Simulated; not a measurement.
# Au2Sb2Ba2, PBEsol: a self-consistent calculation at fixed positions

Program: an electronic-structure code (development build), plane waves with its own PAW datasets. The cell is a known structure type with other elements put in, at an estimated volume. It was generated, and needn't be a real material.

## Input

Lengths are in Å, energies in eV and positions fractional. Keys for the starting density, mixing and convergence are left out.

```yaml
crystal:
  lattice:
    - [2.404288, 4.164345, 0.0]
    - [-2.404288, 4.164345, 0.0]
    - [0.0, 0.0, 9.123073]
  atoms:
    - { symbol: Au, position: [0.0, 0.0, 0.0] }
    - { symbol: Au, position: [0.0, 0.0, 0.5] }
    - { symbol: Sb, position: [0.3333, 0.3334, 0.75] }
    - { symbol: Sb, position: [0.6666, 0.6667, 0.25] }
    - { symbol: Ba, position: [0.3333, 0.3334, 0.25] }
    - { symbol: Ba, position: [0.6666, 0.6667, 0.75] }
kpoints:
  mp_grid: { grid: [4, 4, 2], shift: [0.0, 0.0, 0.5] }
magnetization:
  spin_polarized: false
scf:
  occupations: { method: methfessel_paxton, width: 0.1573 }
  lower_state_search: "off"
hamiltonian:
  pseudopotentials: { kind: paw }
  xc: pbesol
basis:
  ecutwfc: 420
```

## Result

- Free energy: -50552.5610 eV per cell, -8425.4268 eV per atom (its zero depends on the PAW datasets)
- Energy extrapolated to zero smearing: -50552.5605 eV per cell
- Valence electrons: 88
- k-points at the start of the run: 7
- Spin: not polarised

Electrons near each atom are the smooth valence density's integral over a sphere (radii in Å: Au 1.40, Sb 1.40, Ba 1.40). The spheres may overlap, only waves up to 11 Å⁻¹ are summed, and the values aren't ionic charges.

| Atom | Electrons |
|---|---|
| Au 1 | 17.67 |
| Au 2 | 17.67 |
| Sb 3 | 13.27 |
| Sb 4 | 13.27 |
| Ba 5 | 7.63 |
| Ba 6 | 7.63 |

Long-wave Fourier components of the smooth valence density, as its integral over the cell times exp(-iG·r), in electrons:

| h k l | d, Å | Re | Im |
|---|---|---|---|
| 0 0 2 | 4.561 | -4.76 | 0.00 |
| 0 1 0 | 4.164 | 12.8 | 0.01 |
| 1 0 0 | 4.164 | 12.8 | -0.01 |
| 1 1 0 | 4.164 | 12.9 | 0.00 |
| 0 1 1 | 3.788 | 9.80 | 0.00 |
| 0 1 -1 | 3.788 | -9.80 | 0.00 |
| 1 0 1 | 3.788 | 9.80 | 0.00 |
| 1 0 -1 | 3.788 | -9.80 | 0.00 |
| 1 1 1 | 3.788 | -9.80 | 0.00 |
| 1 1 -1 | 3.788 | 9.80 | 0.00 |
| 0 1 2 | 3.075 | 36.6 | 0.00 |
| 0 1 -2 | 3.075 | 36.6 | 0.00 |
| 1 0 2 | 3.075 | 36.6 | 0.00 |
| 1 0 -2 | 3.075 | 36.6 | 0.00 |

This state isn't known to be the ground state.
